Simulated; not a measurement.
# Fe2Si2O6, r2SCAN +U: a self-consistent calculation at fixed positions

Program: an electronic-structure code (development build), plane waves with its own PAW datasets. The cell matches entry 1550517 of the Crystallography Open Database, at 0.960 times its volume per atom. It carries a charge of +1 e.

## Input

Lengths are in Å, energies in eV and positions fractional. Keys for the starting density, mixing and convergence are left out.

```yaml
crystal:
  lattice:
    - [4.97325102, 2.70218896, 0.0]
    - [4.97325102, -2.70218896, 0.0]
    - [0.0, 0.0, -2.46146822]
  atoms:
    - { symbol: Fe, position: [0.5, 0.0, 0.0] }
    - { symbol: Fe, position: [0.0, 0.5, 0.0] }
    - { symbol: Si, position: [0.0, 0.0, 0.0] }
    - { symbol: Si, position: [0.5, 0.5, 0.5] }
    - { symbol: O, position: [0.702, 0.298, 0.0] }
    - { symbol: O, position: [0.298, 0.702, 0.0] }
    - { symbol: O, position: [0.336, 0.336, 0.5] }
    - { symbol: O, position: [0.664, 0.664, 0.5] }
    - { symbol: O, position: [0.115, 0.115, 0.5] }
    - { symbol: O, position: [0.885, 0.885, 0.5] }
kpoints:
  mp_grid: { grid: [4, 4, 7], shift: [0.5, 0.5, 0.5] }
magnetization:
  spin_polarized: true
scf:
  occupations: { method: methfessel_paxton, width: 0.011 }
hamiltonian:
  pseudopotentials: { kind: paw }
  xc: r2scan
  hubbard:
    projectors: all-electron-ortho-atomic
    sites: [{ species: Fe, l: d, u_eff: 1.2 }]
total_charge: 1
basis:
  ecutwfc: 500
```

## Result

- Free energy: -13678.8788 eV per cell, -1367.8879 eV per atom (its zero depends on the PAW datasets)
- Energy extrapolated to zero smearing: -13678.8788 eV per cell
- Valence electrons: 75
- k-points at the start of the run: 56 (the crystal's symmetry wasn't imposed)
- Spin: collinear
- Total spin moment of the cell: about 0.0 μB

Electrons near each atom are the smooth valence density's integral over a sphere (radii in Å: Fe 1.40, Si 1.40, O 0.95). The spheres may overlap, only waves up to 11 Å⁻¹ are summed, and the values aren't ionic charges. The spin moments are the program's own, from other spheres that don't overlap.

| Atom | Electrons | Spin moment, μB |
|---|---|---|
| Fe 1 | 15.88 | -3.69 |
| Fe 2 | 15.88 | 3.69 |
| Si 3 | 9.24 | 0.00 |
| Si 4 | 9.58 | 0.00 |
| O 5 | 6.30 | 0.00 |
| O 6 | 6.30 | 0.00 |
| O 7 | 6.06 | 0.00 |
| O 8 | 6.06 | 0.00 |
| O 9 | 6.09 | 0.00 |
| O 10 | 6.09 | 0.00 |

Long-wave Fourier components of the smooth valence density, as the integral over the cell of the density times exp(-iG·r), in electrons:

| h k l | d, Å | Re | Im |
|---|---|---|---|
| 1 1 0 | 4.973 | -15.6 | 0.00 |
| 0 1 0 | 4.749 | -0.70 | 0.00 |
| 1 0 0 | 4.749 | -0.70 | 0.00 |
| 1 2 0 | 2.826 | 1.31 | 0.00 |
| 2 1 0 | 2.826 | 1.31 | 0.00 |
| 1 -1 0 | 2.702 | -9.84 | 0.00 |
| 2 2 0 | 2.487 | 17.0 | 0.00 |
| 0 0 1 | 2.462 | 11.9 | 0.00 |
| 0 2 0 | 2.374 | 11.4 | 0.00 |
| 2 0 0 | 2.374 | 11.4 | 0.00 |
| 1 1 1 | 2.206 | -8.64 | 0.00 |
| 1 1 -1 | 2.206 | -8.64 | 0.00 |
| 0 1 1 | 2.185 | -3.27 | 0.00 |
| 0 1 -1 | 2.185 | -3.27 | 0.00 |

This state isn't known to be the ground state.
